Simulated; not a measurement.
# Zr4Rh4, PBE +U with spin-orbit coupling: a self-consistent calculation at fixed positions

Program: an electronic-structure code (development build), plane waves with its own PAW datasets. The cell is strained, with displaced atoms. It was generated, and needn't be a real material.

## Input

Lengths are in Å, energies in eV and positions fractional. Keys for the starting density, mixing and convergence are left out.

```yaml
crystal:
  lattice:
    - [6.55697, 0.07011, 0.125809]
    - [0.046634, 4.400758, 0.008272]
    - [0.10209, 0.010091, 5.316235]
  atoms:
    - { symbol: Zr, position: [0.178664, 0.248736, 0.157478] }
    - { symbol: Zr, position: [0.327979, 0.772089, 0.590273] }
    - { symbol: Zr, position: [0.669252, 0.223183, 0.390261] }
    - { symbol: Zr, position: [0.819215, 0.745168, 0.872766] }
    - { symbol: Rh, position: [0.031444, 0.273726, 0.630762], spin: 1, spin_axis: [0.0192, 0.0019, 0.99981] }
    - { symbol: Rh, position: [0.473488, 0.716031, 0.139102], spin: 1, spin_axis: [0.0192, 0.0019, 0.99981] }
    - { symbol: Rh, position: [0.528272, 0.262399, 0.901833], spin: 1, spin_axis: [0.0192, 0.0019, 0.99981] }
    - { symbol: Rh, position: [0.97773, 0.756604, 0.386106], spin: 1, spin_axis: [0.0192, 0.0019, 0.99981] }
kpoints:
  mp_grid: { grid: [3, 4, 4], shift: [0.0, 0.0, 0.0] }
magnetization:
  noncollinear: true
  spin_orbit: true
scf:
  occupations: { method: fermi_dirac }
hamiltonian:
  pseudopotentials: { kind: paw_fr }
  xc: pbe
  hubbard:
    projectors: all-electron-ortho-atomic
    sites: [{ species: Rh, l: d, u_eff: 3.74 }]
basis:
  ecutwfc: 420
```

## Result

- Free energy: -42352.3009 eV per cell, -5294.0376 eV per atom (its zero depends on the PAW datasets)
- Energy extrapolated to zero smearing: -42352.2026 eV per cell
- Valence electrons: 116
- k-points at the start of the run: 48
- Spin: spinor wavefunctions, with every site's spin moment under 0.01 μB

Electrons near each atom are the smooth valence density's integral over a sphere (radii in Å: Zr 1.40, Rh 1.40). The spheres may overlap, only waves up to 11 Å⁻¹ are summed, and the values aren't ionic charges.

| Atom | Electrons |
|---|---|
| Zr 1 | 10.00 |
| Zr 2 | 10.03 |
| Zr 3 | 9.94 |
| Zr 4 | 9.94 |
| Rh 5 | 16.57 |
| Rh 6 | 16.68 |
| Rh 7 | 16.60 |
| Rh 8 | 16.62 |

Eigenvalues of the Hubbard occupation matrices (spin and orbital together):

- Rh 5 4d: 0.81 0.81 0.82 0.82 0.86 0.86 0.88 0.88 0.89 0.89
- Rh 6 4d: 0.78 0.78 0.84 0.84 0.85 0.85 0.87 0.87 0.90 0.90
- Rh 7 4d: 0.78 0.79 0.84 0.84 0.86 0.86 0.88 0.88 0.89 0.89
- Rh 8 4d: 0.80 0.80 0.82 0.82 0.86 0.86 0.88 0.88 0.89 0.89

Long-wave Fourier components of the smooth valence density, as its integral over the cell times exp(-iG·r), in electrons:

| h k l | d, Å | Re | Im |
|---|---|---|---|
| 1 0 0 | 6.552 | -1.02 | -0.74 |
| 0 0 1 | 5.313 | -3.14 | -3.67 |
| 0 1 0 | 4.400 | -3.04 | -0.12 |
| 1 0 1 | 4.207 | -30.6 | 5.97 |
| 1 0 -1 | 4.052 | -24.4 | -0.82 |
| 1 1 0 | 3.689 | 0.67 | 1.11 |
| 1 -1 0 | 3.618 | 1.57 | 0.16 |
| 0 1 1 | 3.394 | 10.7 | -3.35 |
| 0 1 -1 | 3.384 | -17.3 | -2.06 |
| 2 0 0 | 3.276 | 28.3 | -1.76 |
| 1 1 1 | 3.065 | -5.21 | -2.16 |
| 1 -1 1 | 3.016 | 14.5 | -3.92 |
| 1 1 -1 | 2.997 | -7.19 | 4.52 |
| 1 -1 -1 | 2.965 | 11.7 | 0.18 |

This state isn't known to be the ground state.
